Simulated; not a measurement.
# Cs3GeF6C, PBE: a self-consistent calculation at fixed positions

Program: an electronic-structure code (development build), plane waves with its own PAW datasets. The cell is a crystal's, with a point defect. It was generated, and needn't be a real material.

## Input

Lengths are in Å, energies in eV and positions fractional. Keys for the starting density, mixing and convergence are left out.

```yaml
crystal:
  lattice:
    - [0.117269, 4.941377, 4.907326]
    - [4.830104, 0.228428, 4.796166]
    - [4.894379, 4.894493, 0.164153]
  atoms:
    - { symbol: Cs, position: [0.742024, 0.739782, 0.759142] }
    - { symbol: Cs, position: [0.250423, 0.243542, 0.246832] }
    - { symbol: Cs, position: [0.996913, 0.005927, 0.001857] }
    - { symbol: Ge, position: [0.505131, 0.503992, 0.496119] }
    - { symbol: F, position: [0.299607, 0.702176, 0.705585] }
    - { symbol: F, position: [0.70098, 0.294806, 0.700729] }
    - { symbol: F, position: [0.698895, 0.2958, 0.296117] }
    - { symbol: F, position: [0.300287, 0.704826, 0.30174] }
    - { symbol: F, position: [0.697294, 0.705177, 0.294203] }
    - { symbol: F, position: [0.307477, 0.284701, 0.70451] }
    - { symbol: C, position: [0.546065, 0.494958, 0.717798] }
kpoints:
  mp_grid: { grid: [3, 4, 4], shift: [0.0, 0.0, 0.5] }
magnetization:
  spin_polarized: false
scf:
  occupations: { method: fermi_dirac }
  lower_state_search: "off"
hamiltonian:
  pseudopotentials: { kind: paw }
  xc: pbe
basis:
  ecutwfc: 420
```

## Result

- Free energy: -26403.7052 eV per cell, -2400.3368 eV per atom (its zero depends on the PAW datasets)
- Energy extrapolated to zero smearing: -26403.6451 eV per cell
- Valence electrons: 87
- k-points at the start of the run: 24
- Spin: not polarised

Electrons near each atom are the smooth valence density's integral over a sphere (radii in Å: Cs 1.40, Ge 1.40, F 0.96, C 1.06). The spheres may overlap, only waves up to 11 Å⁻¹ are summed, and the values aren't ionic charges.

| Atom | Electrons |
|---|---|
| Cs 1 | 6.71 |
| Cs 2 | 6.69 |
| Cs 3 | 6.73 |
| Ge 4 | 14.60 |
| F 5 | 6.83 |
| F 6 | 7.11 |
| F 7 | 6.69 |
| F 8 | 6.70 |
| F 9 | 6.73 |
| F 10 | 6.70 |
| C 11 | 5.41 |

Long-wave Fourier components of the smooth valence density, as its integral over the cell times exp(-iG·r), in electrons:

| h k l | d, Å | Re | Im |
|---|---|---|---|
| 1 1 1 | 5.729 | -17.5 | 3.49 |
| 1 0 0 | 5.547 | -22.1 | 1.50 |
| 0 0 1 | 5.473 | -17.4 | 3.04 |
| 0 1 0 | 5.377 | -20.2 | 0.02 |
| 0 1 1 | 4.801 | 21.5 | -3.57 |
| 1 0 1 | 4.795 | 21.1 | -3.36 |
| 1 1 0 | 4.764 | 24.1 | -2.55 |
| 2 1 1 | 3.481 | 13.9 | -2.33 |
| 1 1 2 | 3.458 | 11.8 | 0.29 |
| 1 2 1 | 3.398 | 12.7 | -3.47 |
| 1 0 -1 | 3.366 | 14.8 | 2.39 |
| 1 -1 0 | 3.331 | 16.3 | -1.34 |
| 0 1 -1 | 3.287 | 13.1 | 2.22 |
| 2 1 2 | 2.971 | -1.76 | -0.27 |

This state isn't known to be the ground state.
